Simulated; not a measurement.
# Al, r2SCAN: a self-consistent calculation at fixed positions

Program: an electronic-structure code (development build), plane waves with its own PAW datasets. The system is an isolated atom, molecule or cluster in a periodic box.

## Input

Lengths are in Å, energies in eV and positions fractional. Keys for the starting density, mixing and convergence are left out.

```yaml
crystal:
  lattice:
    - [11.197623, 0.0, 0.0]
    - [0.0, 10.79806, 0.0]
    - [0.0, 0.0, 9.996654]
  atoms:
    - { symbol: Al, position: [0.763124, 0.991155, 0.323191] }
kpoints:
  mp_grid: { grid: [1, 1, 1], shift: [0.0, 0.0, 0.0] }
magnetization:
  spin_polarized: false
scf:
  occupations: { method: fermi_dirac, width: 0.1182 }
  lower_state_search: "off"
hamiltonian:
  pseudopotentials: { kind: paw }
  xc: r2scan
basis:
  ecutwfc: 500
```

## Result

- Free energy: -536.6040 eV per cell, -536.6040 eV per atom (its zero depends on the PAW datasets)
- Energy extrapolated to zero smearing: -536.4442 eV per cell
- Valence electrons: 3
- k-points at the start of the run: 1
- Spin: not polarised

Electrons near each atom are the smooth valence density's integral over a sphere (radii in Å: Al 1.40). The spheres may overlap, only waves up to 11 Å⁻¹ are summed, and the values aren't ionic charges.

| Atom | Electrons |
|---|---|
| Al 1 | 1.52 |

Long-wave Fourier components of the smooth valence density, as its integral over the cell times exp(-iG·r), in electrons:

| h k l | d, Å | Re | Im |
|---|---|---|---|
| 1 0 0 | 11.198 | 0.21 | 2.59 |
| 0 1 0 | 10.798 | 2.57 | 0.14 |
| 0 0 1 | 9.997 | -1.12 | -2.26 |
| 1 1 0 | 7.773 | 0.06 | 2.24 |
| 1 -1 0 | 7.773 | 0.31 | 2.22 |
| 1 0 1 | 7.457 | 1.88 | -1.13 |
| 1 0 -1 | 7.457 | -2.04 | -0.81 |
| 0 1 1 | 7.336 | -0.85 | -2.00 |
| 0 1 -1 | 7.336 | -1.07 | 1.89 |
| 1 1 1 | 6.136 | 1.68 | -0.89 |
| 1 1 -1 | 6.136 | -1.72 | -0.80 |
| 1 -1 1 | 6.136 | 1.57 | -1.07 |
| 1 -1 -1 | 6.136 | -1.80 | -0.60 |
| 2 0 0 | 5.599 | -1.70 | 0.28 |

This state isn't known to be the ground state.
